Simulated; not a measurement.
# LaH2, Hartree-Fock: a self-consistent calculation at fixed positions

Program: an electronic-structure code (development build), plane waves with its own PAW datasets. The cell is a known structure type with other elements put in, at an estimated volume. It was generated, and needn't be a real material.

## Input

Lengths are in Å, energies in eV and positions fractional. Keys for the starting density, mixing and convergence are left out.

```yaml
crystal:
  lattice:
    - [0.0, 2.574615, 2.574615]
    - [2.574615, 0.0, 2.574615]
    - [2.574615, 2.574615, 0.0]
  atoms:
    - { symbol: La, position: [0.0, 0.0, 0.0] }
    - { symbol: H, position: [0.25, 0.25, 0.25] }
    - { symbol: H, position: [0.75, 0.75, 0.75] }
kpoints:
  mp_grid: { grid: [4, 4, 4], shift: [0, 0, 0] }
magnetization:
  spin_polarized: false
scf:
  occupations: { method: fermi_dirac }
hamiltonian:
  pseudopotentials: { kind: paw }
  xc: hf
basis:
  ecutwfc: 420
```

## Result

The hybrid ran on the mesh above. Its free energy and density were then corrected to a 6×6×6 mesh, by adding the change that a PBE run showed between the two meshes.

- Free energy: -6210.6733 eV per cell, -2070.2244 eV per atom (its zero depends on the PAW datasets)
- Valence electrons: 13
- k-points at the start of the run: 8
- Spin: not polarised

Electrons near each atom are the smooth valence density's integral over a sphere (radii in Å: La 1.40, H 0.66). The spheres may overlap, only waves up to 11 Å⁻¹ are summed, and the values aren't ionic charges.

| Atom | Electrons |
|---|---|
| La 1 | 8.29 |
| H 2 | 0.81 |
| H 3 | 0.81 |

Long-wave Fourier components of the smooth valence density, as its integral over the cell times exp(-iG·r), in electrons:

| h k l | d, Å | Re | Im |
|---|---|---|---|
| 0 0 1 | 2.973 | 3.87 | 0.00 |
| 0 1 0 | 2.973 | 3.87 | 0.00 |
| 1 0 0 | 2.973 | 3.87 | 0.00 |
| 1 1 1 | 2.973 | 3.87 | 0.00 |
| 0 1 1 | 2.575 | 1.48 | 0.00 |
| 1 0 1 | 2.575 | 1.48 | 0.00 |
| 1 1 0 | 2.575 | 1.48 | 0.00 |
| 1 2 1 | 1.821 | 1.91 | 0.00 |
| 2 1 1 | 1.821 | 1.91 | 0.00 |
| 0 1 -1 | 1.821 | 1.91 | 0.00 |
| 1 0 -1 | 1.821 | 1.91 | 0.00 |
| 1 1 2 | 1.821 | 1.91 | 0.00 |
| 1 -1 0 | 1.821 | 1.91 | 0.00 |
| 0 1 2 | 1.553 | 0.22 | 0.00 |

This state isn't known to be the ground state.
